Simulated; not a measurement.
# LuCo2Si2PbO3Zr, a composed functional: a self-consistent calculation at fixed positions

Program: an electronic-structure code (development build), plane waves with its own PAW datasets. The cell is a stack of two films. It was generated, and needn't be a real material.

## Input

Lengths are in Å, energies in eV and positions fractional. Keys for the starting density, mixing and convergence are left out.

```yaml
crystal:
  lattice:
    - [4.125999, -0.025363, 0.032043]
    - [0.02526, -4.110909, -0.001334]
    - [0.073644, 0.003079, 9.570079]
  atoms:
    - { symbol: Lu, position: [0.7196, 0.766281, 0.358006] }
    - { symbol: Co, position: [0.718548, 0.297468, 0.134278], spin: 3.0 }
    - { symbol: Co, position: [0.244318, 0.809458, 0.138826], spin: 3.0 }
    - { symbol: Si, position: [0.757934, 0.860938, 0.082908] }
    - { symbol: Si, position: [0.249396, 0.337156, 0.157877] }
    - { symbol: Pb, position: [0.770602, 0.17535, 0.873419] }
    - { symbol: O, position: [0.214855, 0.67906, 0.901394] }
    - { symbol: O, position: [0.754488, 0.702005, 0.637731] }
    - { symbol: O, position: [0.301339, 0.220217, 0.640362] }
    - { symbol: Zr, position: [0.226093, 0.699042, 0.681145] }
kpoints:
  mp_grid: { grid: [4, 5, 2], shift: [0.0, 0.0, 0.5] }
magnetization:
  spin_polarized: true
scf:
  occupations: { method: fermi_dirac }
hamiltonian:
  pseudopotentials: { kind: paw }
  xc: { exchange: { rpbe: 0.68, slater: 0.32 }, correlation: pbe }
basis:
  ecutwfc: 420
```

## Result

- Free energy: -43701.2170 eV per cell, -4370.1217 eV per atom (its zero depends on the PAW datasets)
- Energy extrapolated to zero smearing: -43701.1280 eV per cell
- Valence electrons: 111
- k-points at the start of the run: 20
- Spin: collinear, with every site's spin moment under 0.01 μB

Electrons near each atom are the smooth valence density's integral over a sphere (radii in Å: Lu 1.40, Co 1.39, Si 1.40, Pb 1.40, O 0.95, Zr 1.40). The spheres may overlap, only waves up to 11 Å⁻¹ are summed, and the values aren't ionic charges.

| Atom | Electrons |
|---|---|
| Lu 1 | 22.73 |
| Co 2 | 17.91 |
| Co 3 | 17.64 |
| Si 4 | 4.94 |
| Si 5 | 4.64 |
| Pb 6 | 12.10 |
| O 7 | 5.52 |
| O 8 | 5.66 |
| O 9 | 5.62 |
| Zr 10 | 10.33 |

Long-wave Fourier components of the smooth valence density, as its integral over the cell times exp(-iG·r), in electrons:

| h k l | d, Å | Re | Im |
|---|---|---|---|
| 0 0 1 | 9.569 | 13.3 | -16.5 |
| 0 0 2 | 4.785 | -14.8 | -15.4 |
| 1 0 0 | 4.125 | -3.95 | 16.5 |
| 0 1 0 | 4.111 | 2.41 | 22.4 |
| 1 0 1 | 3.810 | 19.5 | -0.01 |
| 0 1 -1 | 3.778 | -9.15 | -13.9 |
| 0 1 1 | 3.776 | 13.7 | -19.9 |
| 1 0 -1 | 3.767 | -13.4 | -11.8 |
| 0 0 3 | 3.190 | -0.23 | -10.3 |
| 1 0 2 | 3.149 | -23.9 | 2.01 |
| 0 1 -2 | 3.119 | 10.8 | -10.1 |
| 0 1 2 | 3.117 | -9.93 | -1.45 |
| 1 0 -2 | 3.101 | 25.4 | -0.72 |
| 1 1 0 | 2.930 | 12.7 | 1.58 |

This state isn't known to be the ground state.
